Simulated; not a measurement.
# RuSr2H6, PBE: a self-consistent calculation at fixed positions

Program: an electronic-structure code (development build), plane waves with its own PAW datasets. The cell is strained, with displaced atoms. It was generated, and needn't be a real material.

## Input

Lengths are in Å, energies in eV and positions fractional. Keys for the starting density, mixing and convergence are left out.

```yaml
crystal:
  lattice:
    - [-0.076986, 3.82218, 3.716346]
    - [3.76342, 0.021281, 3.618079]
    - [3.770029, 3.730521, 0.014673]
  atoms:
    - { symbol: Ru, position: [0.012784, 0.978846, 0.004077] }
    - { symbol: Sr, position: [0.240603, 0.242148, 0.249629] }
    - { symbol: Sr, position: [0.741237, 0.740001, 0.737755] }
    - { symbol: H, position: [0.777256, 0.256191, 0.203807] }
    - { symbol: H, position: [0.211307, 0.775222, 0.223264] }
    - { symbol: H, position: [0.2414, 0.773436, 0.768905] }
    - { symbol: H, position: [0.780612, 0.217865, 0.779778] }
    - { symbol: H, position: [0.198862, 0.270036, 0.755212] }
    - { symbol: H, position: [0.789215, 0.764487, 0.228558] }
kpoints:
  mp_grid: { grid: [4, 4, 4], shift: [0.5, 0.5, 0.0] }
magnetization:
  spin_polarized: false
scf:
  occupations: { method: fermi_dirac }
  lower_state_search: "off"
hamiltonian:
  pseudopotentials: { kind: paw }
  xc: pbe
basis:
  ecutwfc: 420
```

## Result

- Free energy: -13067.1122 eV per cell, -1451.9014 eV per atom (its zero depends on the PAW datasets)
- Energy extrapolated to zero smearing: -13067.1122 eV per cell
- Valence electrons: 42
- k-points at the start of the run: 32
- Spin: not polarised

Electrons near each atom are the smooth valence density's integral over a sphere (radii in Å: Ru 1.40, Sr 1.40, H 0.66). The spheres may overlap, only waves up to 11 Å⁻¹ are summed, and the values aren't ionic charges.

| Atom | Electrons |
|---|---|
| Ru 1 | 15.81 |
| Sr 2 | 8.07 |
| Sr 3 | 8.08 |
| H 4 | 0.67 |
| H 5 | 0.76 |
| H 6 | 0.71 |
| H 7 | 0.70 |
| H 8 | 0.68 |
| H 9 | 0.74 |

Long-wave Fourier components of the smooth valence density, as its integral over the cell times exp(-iG·r), in electrons:

| h k l | d, Å | Re | Im |
|---|---|---|---|
| 1 0 0 | 4.424 | 13.7 | -1.01 |
| 1 1 1 | 4.306 | 14.0 | 0.39 |
| 0 0 1 | 4.282 | 12.8 | -0.30 |
| 0 1 0 | 4.269 | 12.6 | 1.64 |
| 0 1 1 | 3.804 | 1.53 | 0.10 |
| 1 0 1 | 3.764 | 1.56 | -2.24 |
| 1 1 0 | 3.658 | 1.60 | -0.72 |
| 1 -1 0 | 2.700 | 15.3 | -1.73 |
| 1 0 -1 | 2.666 | 15.3 | -0.09 |
| 2 1 1 | 2.664 | 15.2 | 0.96 |
| 1 1 2 | 2.652 | 15.1 | 1.49 |
| 1 2 1 | 2.608 | 14.5 | 3.38 |
| 0 1 -1 | 2.585 | 14.5 | 1.41 |
| 1 -1 -1 | 2.316 | 6.90 | -1.24 |

This state isn't known to be the ground state.
